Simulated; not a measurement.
# La2Os4, a composed functional: a self-consistent calculation at fixed positions

Program: an electronic-structure code (development build), plane waves with its own PAW datasets. The cell is strained, with displaced atoms. It was generated, and needn't be a real material.

## Input

Lengths are in Å, energies in eV and positions fractional. Keys for the starting density, mixing and convergence are left out.

```yaml
crystal:
  lattice:
    - [-0.03522, 3.94339, 3.845424]
    - [4.009229, -0.042195, 3.852398]
    - [3.939193, 3.88033, 0.027841]
  atoms:
    - { symbol: La, position: [0.014108, 0.980982, 0.99372] }
    - { symbol: La, position: [0.247633, 0.259643, 0.246425] }
    - { symbol: Os, position: [0.621329, 0.636003, 0.609036] }
    - { symbol: Os, position: [0.119309, 0.625713, 0.616645] }
    - { symbol: Os, position: [0.628239, 0.633857, 0.131922] }
    - { symbol: Os, position: [0.616445, 0.12613, 0.634484] }
kpoints:
  mp_grid: { grid: [4, 4, 4], shift: [0.0, 0.0, 0.0] }
magnetization:
  spin_polarized: false
scf:
  occupations: { method: gaussian, width: 0.0152 }
  lower_state_search: "off"
hamiltonian:
  pseudopotentials: { kind: paw }
  xc: { exchange: r2scan, correlation: pbe }
basis:
  ecutwfc: 500
```

## Result

- Free energy: -58109.7338 eV per cell, -9684.9556 eV per atom (its zero depends on the PAW datasets)
- Energy extrapolated to zero smearing: -58109.7331 eV per cell
- Valence electrons: 86
- k-points at the start of the run: 36
- Spin: not polarised

Electrons near each atom are the smooth valence density's integral over a sphere (radii in Å: La 1.40, Os 1.40). The spheres may overlap, only waves up to 11 Å⁻¹ are summed, and the values aren't ionic charges.

| Atom | Electrons |
|---|---|
| La 1 | 8.35 |
| La 2 | 8.34 |
| Os 3 | 14.84 |
| Os 4 | 14.83 |
| Os 5 | 14.85 |
| Os 6 | 14.81 |

Long-wave Fourier components of the smooth valence density, as its integral over the cell times exp(-iG·r), in electrons:

| h k l | d, Å | Re | Im |
|---|---|---|---|
| 0 1 0 | 4.569 | -10.0 | 12.6 |
| 1 0 0 | 4.558 | -10.8 | 9.88 |
| 1 1 1 | 4.507 | -11.3 | -9.22 |
| 0 0 1 | 4.463 | -11.6 | 9.67 |
| 0 1 1 | 3.991 | 2.76 | 1.12 |
| 1 0 1 | 3.932 | 1.06 | -0.50 |
| 1 1 0 | 3.835 | -2.24 | 0.50 |
| 1 -1 0 | 2.839 | 6.93 | -0.26 |
| 1 2 1 | 2.778 | 6.49 | -0.16 |
| 1 1 2 | 2.764 | 6.76 | 0.97 |
| 2 1 1 | 2.753 | 6.54 | -2.55 |
| 1 0 -1 | 2.753 | 6.47 | -0.24 |
| 0 1 -1 | 2.738 | 6.36 | -2.21 |
| 0 2 1 | 2.417 | 12.2 | 13.6 |

This state isn't known to be the ground state.
